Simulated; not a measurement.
# Mn4Cl6, PBE with on-site exact exchange: a self-consistent calculation at fixed positions

Program: an electronic-structure code (development build), plane waves with its own PAW datasets. The cell is a known structure type with other elements put in, at an estimated volume. It was generated, and needn't be a real material.

## Input

Lengths are in Å, energies in eV and positions fractional. Keys for the starting density, mixing and convergence are left out.

```yaml
crystal:
  lattice:
    - [6.46576427, 0.0, 0.0]
    - [-3.23288214, 5.59952385, 0.0]
    - [-3.23288214, 1.86650761, 5.90834803]
  atoms:
    - { symbol: Mn, position: [0.34745, 0.65255, 0.04235], spin: 4.5 }
    - { symbol: Mn, position: [0.15255, 0.84745, 0.45765], spin: -4.5 }
    - { symbol: Mn, position: [0.65255, 0.34745, 0.95765], spin: 4.5 }
    - { symbol: Mn, position: [0.84745, 0.15255, 0.54235], spin: -4.5 }
    - { symbol: Cl, position: [0.9441, 0.75, 0.75] }
    - { symbol: Cl, position: [0.25, 0.4441, 0.75] }
    - { symbol: Cl, position: [0.5559, 0.0559, 0.75] }
    - { symbol: Cl, position: [0.0559, 0.25, 0.25] }
    - { symbol: Cl, position: [0.75, 0.5559, 0.25] }
    - { symbol: Cl, position: [0.4441, 0.9441, 0.25] }
kpoints:
  mp_grid: { grid: [4, 4, 3], shift: [0.5, 0.5, 0.0] }
magnetization:
  spin_polarized: true
scf:
  occupations: { method: fermi_dirac }
hamiltonian:
  pseudopotentials: { kind: paw }
  xc: pbe
  hubbard:
    projectors: all-electron-ortho-atomic
    sites: [{ species: Mn, l: d, exx: { coeff: 0.32 } }]
basis:
  ecutwfc: 420
```

## Result

- Free energy: -22050.0329 eV per cell, -2205.0033 eV per atom (its zero depends on the PAW datasets)
- Energy extrapolated to zero smearing: -22049.9442 eV per cell
- Valence electrons: 102
- k-points at the start of the run: 24
- Spin: collinear
- Total spin moment of the cell: about 0.0 μB

Electrons near each atom are the smooth valence density's integral over a sphere (radii in Å: Mn 1.40, Cl 1.28). The spheres may overlap, only waves up to 11 Å⁻¹ are summed, and the values aren't ionic charges. The spin moments are the program's own, from other spheres that don't overlap.

| Atom | Electrons | Spin moment, μB |
|---|---|---|
| Mn 1 | 13.83 | 4.48 |
| Mn 2 | 13.83 | -4.48 |
| Mn 3 | 13.83 | 4.48 |
| Mn 4 | 13.83 | -4.48 |
| Cl 5 | 6.30 | 0.00 |
| Cl 6 | 6.30 | 0.00 |
| Cl 7 | 6.30 | 0.00 |
| Cl 8 | 6.30 | 0.00 |
| Cl 9 | 6.30 | 0.00 |
| Cl 10 | 6.30 | 0.00 |

Long-wave Fourier components of the smooth valence density, as its integral over the cell times exp(-iG·r), in electrons:

| h k l | d, Å | Re | Im |
|---|---|---|---|
| 0 1 1 | 4.734 | -20.3 | 0.00 |
| 1 -1 0 | 4.734 | -20.3 | 0.00 |
| 1 0 -1 | 4.734 | -20.3 | 0.00 |
| 1 0 1 | 3.475 | -31.5 | 0.00 |
| 1 -1 -2 | 3.475 | -31.5 | 0.00 |
| 0 1 -1 | 3.475 | -31.5 | 0.00 |
| 2 -1 -1 | 3.233 | 31.6 | 0.00 |
| 1 -2 -1 | 3.233 | 31.6 | 0.00 |
| 1 1 0 | 3.233 | 31.6 | 0.00 |
| 0 0 2 | 2.954 | 14.6 | 0.00 |
| 1 1 1 | 2.836 | -16.3 | 0.00 |
| 1 -2 -2 | 2.836 | 16.3 | 0.00 |
| 2 -1 0 | 2.836 | 16.3 | 0.00 |
| 2 -1 -2 | 2.836 | -16.3 | 0.00 |

This state isn't known to be the ground state.
